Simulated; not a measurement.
# ScRh3, a composed functional: a self-consistent calculation at fixed positions

Program: an electronic-structure code (development build), plane waves with its own PAW datasets. The cell is a known structure type with other elements put in, at an estimated volume. It was generated, and needn't be a real material.

## Input

Lengths are in Å, energies in eV and positions fractional. Keys for the starting density, mixing and convergence are left out.

```yaml
crystal:
  lattice:
    - [3.770911, 0.0, 0.0]
    - [0.0, 3.770911, 0.0]
    - [0.0, 0.0, 3.770911]
  atoms:
    - { symbol: Sc, position: [0.0, 0.0, 0.0] }
    - { symbol: Rh, position: [0.0, 0.5, 0.5] }
    - { symbol: Rh, position: [0.5, 0.0, 0.5] }
    - { symbol: Rh, position: [0.5, 0.5, 0.0] }
kpoints:
  mp_grid: { grid: [5, 5, 5], shift: [0.5, 0.5, 0.5] }
magnetization:
  spin_polarized: false
scf:
  occupations: { method: cold, width: 0.0319 }
  lower_state_search: "off"
hamiltonian:
  pseudopotentials: { kind: paw }
  xc:
    exchange: { pbe: { weight: 1.0, kappa: 1.223, mu: 0.1949 } }
    correlation: { pbe: { weight: 1.0, beta: 0.0705 } }
basis:
  ecutwfc: 420
```

## Result

- Free energy: -21295.4280 eV per cell, -5323.8570 eV per atom (its zero depends on the PAW datasets)
- Energy extrapolated to zero smearing: -21295.4272 eV per cell
- Valence electrons: 62
- k-points at the start of the run: 10
- Spin: not polarised

Electrons near each atom are the smooth valence density's integral over a sphere (radii in Å: Sc 1.40, Rh 1.40). The spheres may overlap, only waves up to 11 Å⁻¹ are summed, and the values aren't ionic charges.

| Atom | Electrons |
|---|---|
| Sc 1 | 10.24 |
| Rh 2 | 16.63 |
| Rh 3 | 16.63 |
| Rh 4 | 16.63 |

Long-wave Fourier components of the smooth valence density, as its integral over the cell times exp(-iG·r), in electrons:

| h k l | d, Å | Re | Im |
|---|---|---|---|
| 0 0 1 | 3.771 | -4.97 | 0.00 |
| 0 1 0 | 3.771 | -4.97 | 0.00 |
| 1 0 0 | 3.771 | -4.97 | 0.00 |
| 0 1 1 | 2.666 | -3.89 | 0.00 |
| 0 1 -1 | 2.666 | -3.89 | 0.00 |
| 1 0 1 | 2.666 | -3.89 | 0.00 |
| 1 0 -1 | 2.666 | -3.89 | 0.00 |
| 1 1 0 | 2.666 | -3.89 | 0.00 |
| 1 -1 0 | 2.666 | -3.89 | 0.00 |
| 1 1 1 | 2.177 | 27.1 | 0.00 |
| 1 1 -1 | 2.177 | 27.1 | 0.00 |
| 1 -1 1 | 2.177 | 27.1 | 0.00 |
| 1 -1 -1 | 2.177 | 27.1 | 0.00 |
| 0 0 2 | 1.885 | 21.9 | 0.00 |

This state isn't known to be the ground state.
